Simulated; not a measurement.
# Be4Se6, r2SCAN: a self-consistent calculation at fixed positions

Program: an electronic-structure code (development build), plane waves with its own PAW datasets. The cell is a known structure type with other elements put in, then strained and with its atoms displaced. It was generated, and needn't be a real material.

## Input

Lengths are in Å, energies in eV and positions fractional. Keys for the starting density, mixing and convergence are left out.

```yaml
crystal:
  lattice:
    - [2.934513, 5.302438, 0.080084]
    - [-2.935016, 5.302729, 0.041211]
    - [-2.898405, 1.833323, 5.677581]
  atoms:
    - { symbol: Be, position: [0.493409, 0.024431, 0.491268] }
    - { symbol: Be, position: [0.991857, 0.97214, 0.021218] }
    - { symbol: Be, position: [0.341235, 0.305779, 0.026316] }
    - { symbol: Be, position: [0.710095, 0.669766, 0.992159] }
    - { symbol: Se, position: [0.563953, 0.190226, 0.737119] }
    - { symbol: Se, position: [0.238144, 0.850228, 0.737112] }
    - { symbol: Se, position: [0.907608, 0.526582, 0.717479] }
    - { symbol: Se, position: [0.456792, 0.810571, 0.264196] }
    - { symbol: Se, position: [0.731123, 0.204336, 0.244659] }
    - { symbol: Se, position: [0.093901, 0.494949, 0.273557] }
kpoints:
  mp_grid: { grid: [4, 4, 3], shift: [0.5, 0.5, 0.5] }
magnetization:
  spin_polarized: false
scf:
  occupations: { method: fermi_dirac }
  lower_state_search: "off"
hamiltonian:
  pseudopotentials: { kind: paw }
  xc: r2scan
basis:
  ecutwfc: 500
```

## Result

- Free energy: -33242.8121 eV per cell, -3324.2812 eV per atom (its zero depends on the PAW datasets)
- Energy extrapolated to zero smearing: -33242.6938 eV per cell
- Valence electrons: 104
- k-points at the start of the run: 24
- Spin: not polarised

Electrons near each atom are the smooth valence density's integral over a sphere (radii in Å: Be 1.31, Se 1.40). The spheres may overlap, only waves up to 11 Å⁻¹ are summed, and the values aren't ionic charges.

| Atom | Electrons |
|---|---|
| Be 1 | 1.88 |
| Be 2 | 1.58 |
| Be 3 | 1.70 |
| Be 4 | 1.71 |
| Se 5 | 14.97 |
| Se 6 | 14.86 |
| Se 7 | 14.93 |
| Se 8 | 14.97 |
| Se 9 | 15.02 |
| Se 10 | 15.11 |

Long-wave Fourier components of the smooth valence density, as its integral over the cell times exp(-iG·r), in electrons:

| h k l | d, Å | Re | Im |
|---|---|---|---|
| 0 0 1 | 5.675 | -5.40 | -0.60 |
| 1 1 0 | 5.029 | -2.68 | 0.57 |
| 1 0 0 | 4.947 | -4.47 | 1.68 |
| 0 1 1 | 4.917 | 0.72 | 2.70 |
| 1 1 1 | 4.547 | 2.59 | 1.18 |
| 0 1 0 | 4.398 | -3.75 | -0.28 |
| 1 0 -1 | 4.353 | -3.63 | -1.76 |
| 1 0 1 | 3.314 | 1.69 | 3.71 |
| 1 1 -1 | 3.282 | 5.12 | 0.84 |
| 0 1 2 | 3.277 | 1.55 | 0.36 |
| 1 2 1 | 3.028 | -33.4 | 4.55 |
| 2 1 0 | 3.027 | -25.4 | 1.32 |
| 1 -1 -1 | 2.935 | -32.1 | -1.49 |
| 1 1 2 | 2.896 | -0.96 | -1.25 |

This state isn't known to be the ground state.
